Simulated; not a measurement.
# RbAsF6, a composed functional: a self-consistent calculation at fixed positions

Program: an electronic-structure code (development build), plane waves with its own PAW datasets. The cell is a known structure type with other elements put in, then strained and with its atoms displaced. It was generated, and needn't be a real material.

## Input

Lengths are in Å, energies in eV and positions fractional. Keys for the starting density, mixing and convergence are left out.

```yaml
crystal:
  lattice:
    - [3.729943, 2.185459, 2.463167]
    - [-3.80123, 2.216242, 2.544255]
    - [-0.008984, -4.298485, 2.413404]
  atoms:
    - { symbol: Rb, position: [0.505122, 0.523036, 0.490778] }
    - { symbol: As, position: [0.017403, 0.032516, 0.002003] }
    - { symbol: F, position: [0.254325, 0.235038, 0.888177] }
    - { symbol: F, position: [0.894961, 0.274145, 0.217211] }
    - { symbol: F, position: [0.242012, 0.971785, 0.26469] }
    - { symbol: F, position: [0.746629, 0.798048, 0.10443] }
    - { symbol: F, position: [0.109348, 0.739332, 0.770258] }
    - { symbol: F, position: [0.742659, 0.121932, 0.763706] }
kpoints:
  mp_grid: { grid: [4, 4, 4], shift: [0.0, 0.5, 0.0] }
magnetization:
  spin_polarized: false
scf:
  occupations: { method: methfessel_paxton, width: 0.0439 }
  lower_state_search: "off"
hamiltonian:
  pseudopotentials: { kind: paw }
  xc:
    exchange: { pbe: { weight: 1.0, kappa: 0.497, mu: 0.1325 } }
    correlation: pbesol
basis:
  ecutwfc: 420
```

## Result

- Free energy: -12839.4240 eV per cell, -1604.9280 eV per atom (its zero depends on the PAW datasets)
- Energy extrapolated to zero smearing: -12839.4240 eV per cell
- Valence electrons: 66
- k-points at the start of the run: 32
- Spin: not polarised

Electrons near each atom are the smooth valence density's integral over a sphere (radii in Å: Rb 1.40, As 1.40, F 0.96). The spheres may overlap, only waves up to 11 Å⁻¹ are summed, and the values aren't ionic charges.

| Atom | Electrons |
|---|---|
| Rb 1 | 7.44 |
| As 2 | 16.98 |
| F 3 | 6.78 |
| F 4 | 6.76 |
| F 5 | 6.79 |
| F 6 | 6.68 |
| F 7 | 6.66 |
| F 8 | 6.70 |

Long-wave Fourier components of the smooth valence density, as its integral over the cell times exp(-iG·r), in electrons:

| h k l | d, Å | Re | Im |
|---|---|---|---|
| 0 1 0 | 4.985 | 17.7 | -5.02 |
| 1 0 0 | 4.875 | 15.4 | -1.14 |
| 0 0 1 | 4.822 | 17.8 | -0.19 |
| 0 1 -1 | 3.767 | 16.6 | -2.25 |
| 1 -1 0 | 3.765 | 14.2 | 0.79 |
| 1 0 -1 | 3.742 | 14.4 | 0.66 |
| 1 1 0 | 3.260 | 14.2 | -4.35 |
| 0 1 1 | 3.227 | 16.5 | -5.11 |
| 1 0 1 | 3.182 | 18.4 | -0.27 |
| 1 1 -1 | 3.006 | 15.2 | -3.18 |
| 1 -1 -1 | 2.979 | 12.0 | 5.50 |
| 1 -1 1 | 2.956 | 12.1 | -0.75 |
| 0 2 0 | 2.493 | -2.55 | -4.84 |
| 1 1 1 | 2.473 | -16.5 | 1.06 |

This state isn't known to be the ground state.
